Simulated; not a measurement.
# Yb4Pt4, PBE +U: a self-consistent calculation at fixed positions

Program: an electronic-structure code (development build), plane waves with its own PAW datasets. The cell matches entry 1523928 of the Crystallography Open Database, at 1.049 times its volume per atom.

## Input

Lengths are in Å, energies in eV and positions fractional. Keys for the starting density, mixing and convergence are left out.

```yaml
crystal:
  lattice:
    - [6.91535538, 0.0, 0.0]
    - [0.0, 4.48761342, 0.0]
    - [0.0, 0.0, 5.58106271]
  atoms:
    - { symbol: Yb, position: [0.185, 0.25, 0.144], spin: 1.26 }
    - { symbol: Yb, position: [0.315, 0.75, 0.644], spin: 1.26 }
    - { symbol: Yb, position: [0.685, 0.25, 0.356], spin: 1.26 }
    - { symbol: Yb, position: [0.815, 0.75, 0.856], spin: 1.26 }
    - { symbol: Pt, position: [0.04, 0.25, 0.653] }
    - { symbol: Pt, position: [0.46, 0.75, 0.153] }
    - { symbol: Pt, position: [0.54, 0.25, 0.847] }
    - { symbol: Pt, position: [0.96, 0.75, 0.347] }
kpoints:
  mp_grid: { grid: [3, 4, 3], shift: [0.0, 0.0, 0.0] }
magnetization:
  spin_polarized: true
scf:
  occupations: { method: methfessel_paxton, width: 0.2048 }
  lower_state_search: "off"
hamiltonian:
  pseudopotentials: { kind: paw }
  xc: pbe
  hubbard:
    projectors: all-electron-ortho-atomic
    sites: [{ species: Yb, l: f, u_eff: 5.2 }]
basis:
  ecutwfc: 420
```

## Result

- Free energy: -105277.5628 eV per cell, -13159.6953 eV per atom (its zero depends on the PAW datasets)
- Valence electrons: 168
- Spin: collinear
- Total spin moment of the cell: about 0.2 μB

Electrons near each atom are the smooth valence density's integral over a sphere (radii in Å: Yb 1.40, Pt 1.40). The spheres may overlap, only waves up to 11 Å⁻¹ are summed, and the values aren't ionic charges. The spin moments are the program's own, from other spheres that don't overlap.

| Atom | Electrons | Spin moment, μB |
|---|---|---|
| Yb 1 | 22.24 | 0.04 |
| Yb 2 | 22.24 | 0.04 |
| Yb 3 | 22.24 | 0.04 |
| Yb 4 | 22.24 | 0.04 |
| Pt 5 | 17.03 | 0.01 |
| Pt 6 | 17.03 | 0.01 |
| Pt 7 | 17.03 | 0.01 |
| Pt 8 | 17.03 | 0.01 |

Long-wave Fourier components of the smooth valence density, as its integral over the cell times exp(-iG·r), in electrons:

| h k l | d, Å | Re | Im |
|---|---|---|---|
| 1 0 1 | 4.343 | -11.9 | 0.00 |
| 1 0 -1 | 4.343 | -11.9 | 0.00 |
| 0 1 1 | 3.497 | -15.7 | 0.00 |
| 0 1 -1 | 3.497 | 15.7 | 0.00 |
| 2 0 0 | 3.458 | -5.93 | 0.00 |
| 1 1 1 | 3.121 | -32.0 | 0.00 |
| 1 1 -1 | 3.121 | -32.0 | 0.00 |
| 1 -1 1 | 3.121 | 32.0 | 0.00 |
| 1 -1 -1 | 3.121 | 32.0 | 0.00 |
| 2 0 1 | 2.939 | -20.6 | 0.00 |
| 2 0 -1 | 2.939 | 20.6 | 0.00 |
| 0 0 2 | 2.791 | -29.1 | 0.00 |
| 2 1 0 | 2.739 | -64.8 | 0.00 |
| 2 -1 0 | 2.739 | 64.8 | 0.00 |

This state isn't known to be the ground state.
